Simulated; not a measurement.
# F6BeKTl2, a composed functional: a self-consistent calculation at fixed positions

Program: an electronic-structure code (development build), plane waves with its own PAW datasets. The cell is a crystal's, with a point defect. It was generated, and needn't be a real material.

## Input

Lengths are in Å, energies in eV and positions fractional. Keys for the starting density, mixing and convergence are left out.

```yaml
crystal:
  lattice:
    - [-0.018605, 4.481636, 4.459074]
    - [4.47017, -0.026553, 4.467021]
    - [4.483842, 4.503255, -0.040225]
  atoms:
    - { symbol: F, position: [0.79788, 0.222029, 0.216323] }
    - { symbol: F, position: [0.198769, 0.795626, 0.25328] }
    - { symbol: F, position: [0.22302, 0.790241, 0.754264] }
    - { symbol: F, position: [0.781619, 0.233693, 0.770954] }
    - { symbol: F, position: [0.220117, 0.246092, 0.770173] }
    - { symbol: Be, position: [0.774187, 0.755395, 0.245679] }
    - { symbol: K, position: [0.503886, 0.507892, 0.482103] }
    - { symbol: Tl, position: [0.249784, 0.24529, 0.252733] }
    - { symbol: Tl, position: [0.761722, 0.739602, 0.725955] }
    - { symbol: F, position: [0.991041, 0.017775, 0.996794] }
kpoints:
  mp_grid: { grid: [4, 4, 4], shift: [0.5, 0.5, 0.5] }
magnetization:
  spin_polarized: false
scf:
  occupations: { method: fermi_dirac }
  lower_state_search: "off"
hamiltonian:
  pseudopotentials: { kind: paw }
  xc:
    exchange: { pbe: { weight: 1.0, kappa: 0.753, mu: 0.1668 } }
    correlation: pbe
basis:
  ecutwfc: 420
```

## Result

- Free energy: -29132.4047 eV per cell, -2913.2405 eV per atom (its zero depends on the PAW datasets)
- Energy extrapolated to zero smearing: -29132.2613 eV per cell
- Valence electrons: 79
- k-points at the start of the run: 32
- Spin: not polarised

Electrons near each atom are the smooth valence density's integral over a sphere (radii in Å: F 0.96, Be 1.31, K 1.40, Tl 1.40). The spheres may overlap, only waves up to 11 Å⁻¹ are summed, and the values aren't ionic charges.

| Atom | Electrons |
|---|---|
| F 1 | 6.55 |
| F 2 | 6.57 |
| F 3 | 6.55 |
| F 4 | 6.54 |
| F 5 | 6.56 |
| Be 6 | 1.05 |
| K 7 | 8.00 |
| Tl 8 | 11.03 |
| Tl 9 | 11.03 |
| F 10 | 6.40 |

Long-wave Fourier components of the smooth valence density, as its integral over the cell times exp(-iG·r), in electrons:

| h k l | d, Å | Re | Im |
|---|---|---|---|
| 0 0 1 | 5.216 | 0.74 | 4.90 |
| 0 1 0 | 5.194 | 4.40 | -6.27 |
| 1 0 0 | 5.182 | 7.83 | -5.06 |
| 1 1 1 | 5.154 | 4.20 | -6.15 |
| 1 0 1 | 4.505 | 1.73 | 1.22 |
| 0 1 1 | 4.486 | 1.84 | -5.69 |
| 1 1 0 | 4.483 | 12.4 | -3.95 |
| 0 1 -1 | 3.195 | 19.5 | -4.03 |
| 1 0 -1 | 3.183 | 19.8 | -0.56 |
| 1 -1 0 | 3.181 | 10.9 | -0.61 |
| 1 1 2 | 3.177 | 9.05 | 3.64 |
| 2 1 1 | 3.161 | 20.0 | -0.99 |
| 1 2 1 | 3.160 | 19.3 | -1.24 |
| 1 0 2 | 2.724 | -1.30 | 5.02 |

This state isn't known to be the ground state.
